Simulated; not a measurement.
# KMnGeTe4, a composed functional: a self-consistent calculation at fixed positions

Program: an electronic-structure code (development build), plane waves with its own PAW datasets. The cell is a crystal's, with a point defect. It was generated, and needn't be a real material.

## Input

Lengths are in Å, energies in eV and positions fractional. Keys for the starting density, mixing and convergence are left out.

```yaml
crystal:
  lattice:
    - [-4.169937, 4.110556, 3.482688]
    - [4.14469, -4.24836, 3.618458]
    - [4.263623, 4.342046, -3.648911]
  atoms:
    - { symbol: K, position: [0.992642, 0.478317, 0.480366] }
    - { symbol: Mn, position: [0.473473, 0.501173, 0.001348] }
    - { symbol: Ge, position: [0.996008, 0.984073, 0.984945] }
    - { symbol: Te, position: [0.434109, 0.41013, 0.366127] }
    - { symbol: Te, position: [0.594713, 0.938447, 0.007004] }
    - { symbol: Te, position: [0.063765, 0.068003, 0.666573] }
    - { symbol: Te, position: [0.945602, 0.568098, 0.004421] }
kpoints:
  mp_grid: { grid: [4, 4, 3], shift: [0.0, 0.5, 0.0] }
magnetization:
  spin_polarized: false
scf:
  occupations: { method: fermi_dirac, width: 0.0971 }
  lower_state_search: "off"
hamiltonian:
  pseudopotentials: { kind: paw }
  xc: { exchange: { rpw86: 0.39, rpbe: 0.61 }, correlation: lyp }
basis:
  ecutwfc: 420
```

## Result

- Free energy: -37777.3655 eV per cell, -5396.7665 eV per atom (its zero depends on the PAW datasets)
- Energy extrapolated to zero smearing: -37777.2304 eV per cell
- Valence electrons: 102
- k-points at the start of the run: 24
- Spin: not polarised

Electrons near each atom are the smooth valence density's integral over a sphere (radii in Å: K 1.40, Mn 1.40, Ge 1.40, Te 1.40). The spheres may overlap, only waves up to 11 Å⁻¹ are summed, and the values aren't ionic charges.

| Atom | Electrons |
|---|---|
| K 1 | 7.86 |
| Mn 2 | 14.02 |
| Ge 3 | 12.80 |
| Te 4 | 14.05 |
| Te 5 | 14.12 |
| Te 6 | 14.12 |
| Te 7 | 14.01 |

Long-wave Fourier components of the smooth valence density, as its integral over the cell times exp(-iG·r), in electrons:

| h k l | d, Å | Re | Im |
|---|---|---|---|
| 0 0 1 | 6.025 | 29.8 | 0.78 |
| 1 -1 0 | 5.894 | 27.8 | 2.20 |
| 0 1 -1 | 5.541 | 7.97 | -0.47 |
| 1 0 -1 | 5.440 | -5.40 | -4.31 |
| 0 1 0 | 5.405 | -7.11 | -1.77 |
| 1 0 0 | 5.332 | 7.77 | -0.17 |
| 1 -1 1 | 4.223 | -0.60 | 7.09 |
| 1 -1 -1 | 4.203 | 1.88 | -0.44 |
| 1 1 -1 | 3.549 | -15.1 | 1.16 |
| 0 1 -2 | 3.410 | -12.4 | 28.0 |
| 1 0 -2 | 3.381 | 0.75 | 24.5 |
| 1 -2 1 | 3.353 | -2.07 | 24.6 |
| 1 -2 0 | 3.318 | 7.72 | 25.8 |
| 0 1 1 | 3.316 | 5.48 | 31.7 |

This state isn't known to be the ground state.
